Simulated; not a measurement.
# La2Co2Si2, a composed functional: a self-consistent calculation at fixed positions

Program: an electronic-structure code (development build), plane waves with its own PAW datasets. The cell is a known structure type with other elements put in, at an estimated volume. It was generated, and needn't be a real material.

## Input

Lengths are in Å, energies in eV and positions fractional. Keys for the starting density, mixing and convergence are left out.

```yaml
crystal:
  lattice:
    - [4.255797, 0.0, 0.0]
    - [-2.127898, 3.68563, 0.0]
    - [0.0, 0.0, 8.136405]
  atoms:
    - { symbol: La, position: [0.0, 0.0, 0.0] }
    - { symbol: La, position: [0.0, 0.0, 0.5] }
    - { symbol: Co, position: [0.3333, 0.6667, 0.25] }
    - { symbol: Co, position: [0.6666, 0.3333, 0.75] }
    - { symbol: Si, position: [0.3333, 0.6667, 0.75] }
    - { symbol: Si, position: [0.6666, 0.3333, 0.25] }
kpoints:
  mp_grid: { grid: [5, 5, 3], shift: [0.0, 0.0, 0.0] }
magnetization:
  spin_polarized: false
scf:
  occupations: { method: fermi_dirac }
  lower_state_search: "off"
hamiltonian:
  pseudopotentials: { kind: paw }
  xc: { exchange: b88, correlation: lyp }
basis:
  ecutwfc: 420
```

## Result

- Free energy: -24088.4819 eV per cell, -4014.7470 eV per atom (its zero depends on the PAW datasets)
- Energy extrapolated to zero smearing: -24088.3516 eV per cell
- Valence electrons: 64
- k-points at the start of the run: 18
- Spin: not polarised

Electrons near each atom are the smooth valence density's integral over a sphere (radii in Å: La 1.40, Co 1.39, Si 1.40). The spheres may overlap, only waves up to 11 Å⁻¹ are summed, and the values aren't ionic charges.

| Atom | Electrons |
|---|---|
| La 1 | 8.25 |
| La 2 | 8.25 |
| Co 3 | 16.67 |
| Co 4 | 16.67 |
| Si 5 | 3.45 |
| Si 6 | 3.45 |

Long-wave Fourier components of the smooth valence density, as the integral over the cell of the density times exp(-iG·r), in electrons:

| h k l | d, Å | Re | Im |
|---|---|---|---|
| 0 0 2 | 4.068 | -20.8 | 0.00 |
| 0 1 0 | 3.686 | -4.77 | 0.00 |
| 1 0 0 | 3.686 | -4.78 | 0.00 |
| 1 -1 0 | 3.686 | -4.78 | 0.00 |
| 0 1 1 | 3.357 | 20.6 | 0.00 |
| 0 1 -1 | 3.357 | -20.6 | 0.00 |
| 1 0 1 | 3.357 | -20.6 | -0.01 |
| 1 0 -1 | 3.357 | 20.6 | 0.01 |
| 1 -1 1 | 3.357 | 20.6 | 0.01 |
| 1 -1 -1 | 3.357 | -20.6 | -0.01 |
| 0 1 2 | 2.731 | 19.6 | 0.00 |
| 0 1 -2 | 2.731 | 19.6 | 0.00 |
| 1 0 2 | 2.731 | 19.6 | 0.00 |
| 1 0 -2 | 2.731 | 19.6 | 0.00 |

This state isn't known to be the ground state. Spin polarisation was switched off, and a magnetic state may lie much lower.
